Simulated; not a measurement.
# K2Zn2Sb2, r2SCAN: a self-consistent calculation at fixed positions

Program: an electronic-structure code (development build), plane waves with its own PAW datasets. The cell is strained, with displaced atoms. It was generated, and needn't be a real material.

## Input

Lengths are in Å, energies in eV and positions fractional. Keys for the starting density, mixing and convergence are left out.

```yaml
crystal:
  lattice:
    - [4.506587, -0.004442, -0.056736]
    - [-2.25714, 3.9456, 0.087727]
    - [-0.131217, 0.158523, 10.839496]
  atoms:
    - { symbol: K, position: [0.960026, 0.020919, 0.996868] }
    - { symbol: K, position: [0.993581, 0.007077, 0.508048] }
    - { symbol: Zn, position: [0.317173, 0.670343, 0.736964] }
    - { symbol: Zn, position: [0.678977, 0.293526, 0.263709] }
    - { symbol: Sb, position: [0.328213, 0.605596, 0.256965] }
    - { symbol: Sb, position: [0.663483, 0.391074, 0.753669] }
kpoints:
  mp_grid: { grid: [5, 5, 2], shift: [0.5, 0.0, 0.5] }
magnetization:
  spin_polarized: false
scf:
  occupations: { method: fermi_dirac, width: 0.0293 }
  lower_state_search: "off"
hamiltonian:
  pseudopotentials: { kind: paw }
  xc: r2scan
basis:
  ecutwfc: 500
```

## Result

- Free energy: -22737.4087 eV per cell, -3789.5681 eV per atom (its zero depends on the PAW datasets)
- Energy extrapolated to zero smearing: -22737.4087 eV per cell
- Valence electrons: 72
- k-points at the start of the run: 25
- Spin: not polarised

Electrons near each atom are the smooth valence density's integral over a sphere (radii in Å: K 1.40, Zn 1.40, Sb 1.40). The spheres may overlap, only waves up to 11 Å⁻¹ are summed, and the values aren't ionic charges.

| Atom | Electrons |
|---|---|
| K 1 | 7.82 |
| K 2 | 7.82 |
| Zn 3 | 11.26 |
| Zn 4 | 11.23 |
| Sb 5 | 13.23 |
| Sb 6 | 13.25 |

Long-wave Fourier components of the smooth valence density, as the integral over the cell of the density times exp(-iG·r), in electrons:

| h k l | d, Å | Re | Im |
|---|---|---|---|
| 0 0 1 | 10.833 | -2.24 | 0.59 |
| 0 0 2 | 5.417 | -31.7 | 1.33 |
| 0 1 0 | 3.942 | -11.9 | -2.08 |
| 1 -1 0 | 3.914 | -4.46 | 4.06 |
| 1 0 0 | 3.909 | -6.66 | 1.40 |
| 0 1 1 | 3.740 | -3.28 | -2.25 |
| 1 -1 -1 | 3.725 | -6.44 | -1.16 |
| 1 0 -1 | 3.685 | 1.91 | 1.68 |
| 0 1 -1 | 3.670 | 4.75 | 0.55 |
| 1 0 1 | 3.670 | -0.75 | 1.94 |
| 1 -1 1 | 3.639 | 7.62 | 3.02 |
| 0 0 3 | 3.611 | 5.30 | 1.12 |
| 0 1 2 | 3.233 | 34.3 | -1.08 |
| 1 -1 -2 | 3.228 | 23.2 | 2.16 |

This state isn't known to be the ground state.
